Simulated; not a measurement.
# K2Sc2S4, r2SCAN: a self-consistent calculation at fixed positions

Program: an electronic-structure code (development build), plane waves with its own PAW datasets. The cell is a crystal's, with a point defect. It was generated, and needn't be a real material.

## Input

Lengths are in Å, energies in eV and positions fractional. Keys for the starting density, mixing and convergence are left out.

```yaml
crystal:
  lattice:
    - [5.769571, 3.361384, 0.005591]
    - [-1.921361, 3.358216, 0.014432]
    - [-0.009313, -2.212523, 7.334445]
  atoms:
    - { symbol: K, position: [0.999186, 0.983225, 0.009436] }
    - { symbol: K, position: [0.511268, 0.488815, 0.002566] }
    - { symbol: Sc, position: [0.262918, 0.754121, 0.521579] }
    - { symbol: S, position: [0.731558, 0.25007, 0.493884] }
    - { symbol: S, position: [0.118675, 0.342995, 0.694303] }
    - { symbol: S, position: [0.610506, 0.854968, 0.696314] }
    - { symbol: S, position: [0.374103, 0.163869, 0.301202] }
    - { symbol: Sc, position: [0.872524, 0.678072, 0.311914] }
kpoints:
  mp_grid: { grid: [3, 5, 3], shift: [0.0, 0.5, 0.0] }
magnetization:
  spin_polarized: false
scf:
  occupations: { method: methfessel_paxton, width: 0.2523 }
  lower_state_search: "off"
hamiltonian:
  pseudopotentials: { kind: paw }
  xc: r2scan
basis:
  ecutwfc: 500
```

## Result

- Free energy: -10993.8602 eV per cell, -1374.2325 eV per atom (its zero depends on the PAW datasets)
- Energy extrapolated to zero smearing: -10993.8580 eV per cell
- Valence electrons: 64
- k-points at the start of the run: 23
- Spin: not polarised

Electrons near each atom are the smooth valence density's integral over a sphere (radii in Å: K 1.40, Sc 1.40, S 1.32). The spheres may overlap, only waves up to 11 Å⁻¹ are summed, and the values aren't ionic charges.

| Atom | Electrons |
|---|---|
| K 1 | 7.89 |
| K 2 | 7.90 |
| Sc 3 | 9.56 |
| S 4 | 5.21 |
| S 5 | 5.30 |
| S 6 | 5.31 |
| S 7 | 5.27 |
| Sc 8 | 9.52 |

Long-wave Fourier components of the smooth valence density, as its integral over the cell times exp(-iG·r), in electrons:

| h k l | d, Å | Re | Im |
|---|---|---|---|
| 0 0 1 | 7.342 | -8.16 | -3.38 |
| 1 0 0 | 6.603 | 1.34 | -0.92 |
| 1 0 -1 | 5.317 | -4.27 | 6.52 |
| 1 0 1 | 4.583 | 3.77 | 0.23 |
| 0 1 0 | 3.748 | -0.89 | 7.44 |
| 0 1 -1 | 3.734 | -1.77 | -6.28 |
| 0 0 2 | 3.671 | 8.39 | 0.42 |
| 1 0 -2 | 3.432 | 2.17 | -6.63 |
| 1 1 -1 | 3.317 | 2.52 | -2.98 |
| 2 0 0 | 3.302 | 1.74 | 3.48 |
| 1 -1 0 | 3.301 | 4.75 | -4.33 |
| 1 1 0 | 3.219 | 5.15 | 1.67 |
| 2 0 -1 | 3.194 | 5.49 | -2.65 |
| 1 -1 1 | 3.188 | 4.62 | -3.41 |

This state isn't known to be the ground state.
